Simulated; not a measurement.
# Ag3Bi3Se6Mn2Rh2, PBEsol: a self-consistent calculation at fixed positions

Program: an electronic-structure code (development build), plane waves with its own PAW datasets. The cell is a stack of two films. It was generated, and needn't be a real material.

## Input

Lengths are in Å, energies in eV and positions fractional. Keys for the starting density, mixing and convergence are left out.

```yaml
crystal:
  lattice:
    - [4.074306, -0.070512, -0.024243]
    - [-0.984331, -3.800097, -0.065209]
    - [-0.140279, 0.44415, 23.515698]
  atoms:
    - { symbol: Ag, position: [0.243924, 0.728594, 0.307629] }
    - { symbol: Bi, position: [0.307764, 0.673974, 0.711924] }
    - { symbol: Ag, position: [0.919334, 0.919086, 0.038153] }
    - { symbol: Ag, position: [0.577891, 0.349379, 0.564716] }
    - { symbol: Bi, position: [0.919032, 0.041237, 0.432187] }
    - { symbol: Bi, position: [0.570769, 0.333592, 0.177526] }
    - { symbol: Se, position: [0.349167, 0.740923, 0.521533] }
    - { symbol: Se, position: [0.218752, 0.637534, 0.095878] }
    - { symbol: Se, position: [0.891585, 0.011987, 0.247366] }
    - { symbol: Se, position: [0.582084, 0.32906, 0.372802] }
    - { symbol: Se, position: [0.9721, 0.016369, 0.632392] }
    - { symbol: Se, position: [0.587453, 0.330541, 0.795409] }
    - { symbol: Mn, position: [0.087745, 0.570356, 0.952046] }
    - { symbol: Rh, position: [0.068746, 0.993048, 0.87554] }
    - { symbol: Rh, position: [0.589958, 0.549847, 0.873286] }
    - { symbol: Mn, position: [0.605684, 0.037171, 0.951831] }
kpoints:
  mp_grid: { grid: [5, 5, 1], shift: [0.5, 0.0, 0.5] }
magnetization:
  spin_polarized: false
scf:
  occupations: { method: fermi_dirac, width: 0.031 }
  lower_state_search: "off"
hamiltonian:
  pseudopotentials: { kind: paw }
  xc: pbesol
basis:
  ecutwfc: 420
```

## Result

- Free energy: -112244.8922 eV per cell, -7015.3058 eV per atom (its zero depends on the PAW datasets)
- Energy extrapolated to zero smearing: -112244.8653 eV per cell
- Valence electrons: 262
- k-points at the start of the run: 13
- Spin: not polarised

Electrons near each atom are the smooth valence density's integral over a sphere (radii in Å: Ag 1.40, Bi 1.40, Se 1.40, Mn 1.40, Rh 1.40). The spheres may overlap, only waves up to 11 Å⁻¹ are summed, and the values aren't ionic charges.

| Atom | Electrons |
|---|---|
| Ag 1 | 18.00 |
| Bi 2 | 12.64 |
| Ag 3 | 18.21 |
| Ag 4 | 18.22 |
| Bi 5 | 12.78 |
| Bi 6 | 12.68 |
| Se 7 | 15.13 |
| Se 8 | 15.04 |
| Se 9 | 15.04 |
| Se 10 | 15.10 |
| Se 11 | 14.81 |
| Se 12 | 15.61 |
| Mn 13 | 14.40 |
| Rh 14 | 16.27 |
| Rh 15 | 16.92 |
| Mn 16 | 14.42 |

Long-wave Fourier components of the smooth valence density, as its integral over the cell times exp(-iG·r), in electrons:

| h k l | d, Å | Re | Im |
|---|---|---|---|
| 0 0 1 | 23.502 | 16.4 | 5.97 |
| 0 0 2 | 11.751 | 17.1 | 21.9 |
| 0 0 3 | 7.834 | 3.31 | 32.7 |
| 0 0 4 | 5.875 | -13.5 | -15.7 |
| 0 0 5 | 4.700 | -9.95 | 4.29 |
| 1 0 0 | 3.961 | -6.13 | 2.12 |
| 1 0 -1 | 3.919 | 23.1 | 16.1 |
| 0 0 6 | 3.917 | -15.4 | -15.3 |
| 1 0 1 | 3.893 | 17.8 | -8.71 |
| 0 1 0 | 3.815 | 7.78 | 12.2 |
| 0 1 -1 | 3.788 | -4.34 | 23.4 |
| 1 0 -2 | 3.777 | 19.1 | 12.8 |
| 0 1 1 | 3.743 | 6.30 | 7.16 |
| 1 0 2 | 3.730 | -0.78 | -5.97 |

This state isn't known to be the ground state.
